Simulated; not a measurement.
# Au3MoSe2, PBE: a self-consistent calculation at fixed positions

Program: an electronic-structure code (development build), plane waves with its own PAW datasets. The cell is a known structure type with other elements put in, then strained and with its atoms displaced. It was generated, and needn't be a real material.

## Input

Lengths are in Å, energies in eV and positions fractional. Keys for the starting density, mixing and convergence are left out.

```yaml
crystal:
  lattice:
    - [5.750994, 0.007987, -0.074274]
    - [-2.86858, 4.75807, -0.087972]
    - [-0.063483, -0.123475, 4.771774]
  atoms:
    - { symbol: Au, position: [0.507302, 0.017469, 0.958153] }
    - { symbol: Au, position: [0.011825, 0.488859, 0.001591] }
    - { symbol: Au, position: [0.498063, 0.481553, 0.958138] }
    - { symbol: Mo, position: [0.015931, 0.017334, 0.498362] }
    - { symbol: Se, position: [0.676409, 0.331262, 0.346849] }
    - { symbol: Se, position: [0.333273, 0.697219, 0.66416] }
kpoints:
  mp_grid: { grid: [4, 4, 4], shift: [0.0, 0.5, 0.5] }
magnetization:
  spin_polarized: false
scf:
  occupations: { method: fermi_dirac }
  lower_state_search: "off"
hamiltonian:
  pseudopotentials: { kind: paw }
  xc: pbe
basis:
  ecutwfc: 420
```

## Result

- Free energy: -55333.8135 eV per cell, -9222.3023 eV per atom (its zero depends on the PAW datasets)
- Energy extrapolated to zero smearing: -55333.6659 eV per cell
- Valence electrons: 103
- k-points at the start of the run: 32
- Spin: not polarised

Electrons near each atom are the smooth valence density's integral over a sphere (radii in Å: Au 1.40, Mo 1.40, Se 1.40). The spheres may overlap, only waves up to 11 Å⁻¹ are summed, and the values aren't ionic charges.

| Atom | Electrons |
|---|---|
| Au 1 | 18.56 |
| Au 2 | 18.06 |
| Au 3 | 18.04 |
| Mo 4 | 12.04 |
| Se 5 | 15.35 |
| Se 6 | 16.10 |

Long-wave Fourier components of the smooth valence density, as its integral over the cell times exp(-iG·r), in electrons:

| h k l | d, Å | Re | Im |
|---|---|---|---|
| 1 0 0 | 4.925 | -17.7 | -1.35 |
| 1 -1 0 | 4.917 | -21.2 | -1.25 |
| 0 0 1 | 4.766 | 20.0 | 8.28 |
| 0 1 0 | 4.757 | -15.7 | -4.75 |
| 1 0 -1 | 3.512 | -32.3 | 7.33 |
| 0 1 -1 | 3.458 | 0.78 | -4.14 |
| 1 -1 1 | 3.430 | -28.6 | -0.44 |
| 1 -1 -1 | 3.414 | 1.15 | 1.85 |
| 1 0 1 | 3.343 | 2.56 | -8.03 |
| 0 1 1 | 3.283 | -32.3 | -1.09 |
| 2 -1 0 | 2.875 | 17.1 | 3.58 |
| 1 1 0 | 2.779 | 16.4 | -0.84 |
| 1 -2 0 | 2.775 | 16.0 | 2.01 |
| 2 -1 -1 | 2.490 | -22.9 | 3.17 |

This state isn't known to be the ground state.
